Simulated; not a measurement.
# Ni2B4F, PBE: a self-consistent calculation at fixed positions

Program: an electronic-structure code (development build), plane waves with its own PAW datasets. The cell is a crystal's, with a point defect. It was generated, and needn't be a real material.

## Input

Lengths are in Å, energies in eV and positions fractional. Keys for the starting density, mixing and convergence are left out.

```yaml
crystal:
  lattice:
    - [4.766859, -0.077944, -0.054281]
    - [-0.047792, 2.943738, 0.052516]
    - [-0.047467, 0.074898, 4.129321]
  atoms:
    - { symbol: Ni, position: [0.258, 0.241185, 0.159247] }
    - { symbol: Ni, position: [0.747917, 0.756722, 0.84583] }
    - { symbol: B, position: [0.050242, 0.245023, 0.630858] }
    - { symbol: B, position: [0.4459, 0.251046, 0.622548] }
    - { symbol: B, position: [0.562715, 0.746339, 0.380212] }
    - { symbol: B, position: [0.941329, 0.738854, 0.370884] }
    - { symbol: F, position: [0.685713, 0.274643, 0.221856] }
kpoints:
  mp_grid: { grid: [4, 6, 4], shift: [0.0, 0.0, 0.0] }
magnetization:
  spin_polarized: false
scf:
  occupations: { method: fermi_dirac }
  lower_state_search: "off"
hamiltonian:
  pseudopotentials: { kind: paw }
  xc: pbe
basis:
  ecutwfc: 420
```

## Result

- Free energy: -13103.6948 eV per cell, -1871.9564 eV per atom (its zero depends on the PAW datasets)
- Energy extrapolated to zero smearing: -13103.6429 eV per cell
- Valence electrons: 55
- k-points at the start of the run: 52
- Spin: not polarised

Electrons near each atom are the smooth valence density's integral over a sphere (radii in Å: Ni 1.38, B 1.15, F 0.96). The spheres may overlap, only waves up to 11 Å⁻¹ are summed, and the values aren't ionic charges.

| Atom | Electrons |
|---|---|
| Ni 1 | 17.96 |
| Ni 2 | 18.04 |
| B 3 | 2.91 |
| B 4 | 2.99 |
| B 5 | 3.38 |
| B 6 | 3.02 |
| F 7 | 6.87 |

Long-wave Fourier components of the smooth valence density, as its integral over the cell times exp(-iG·r), in electrons:

| h k l | d, Å | Re | Im |
|---|---|---|---|
| 1 0 0 | 4.764 | -3.35 | 5.84 |
| 0 0 1 | 4.127 | 12.4 | -6.00 |
| 1 0 -1 | 3.154 | 16.1 | -1.35 |
| 1 0 1 | 3.086 | -17.5 | 3.55 |
| 0 1 0 | 2.941 | 0.44 | -5.14 |
| 1 -1 0 | 2.539 | 22.0 | -3.14 |
| 1 1 0 | 2.468 | -21.1 | 1.39 |
| 0 1 1 | 2.436 | -21.6 | 0.08 |
| 2 0 0 | 2.382 | -24.5 | -2.37 |
| 0 1 -1 | 2.356 | 22.5 | -1.12 |
| 1 -1 -1 | 2.205 | 14.8 | -4.19 |
| 1 1 1 | 2.135 | -10.0 | -3.39 |
| 1 -1 1 | 2.123 | 7.08 | 2.66 |
| 1 1 -1 | 2.101 | -11.4 | 4.12 |

This state isn't known to be the ground state.
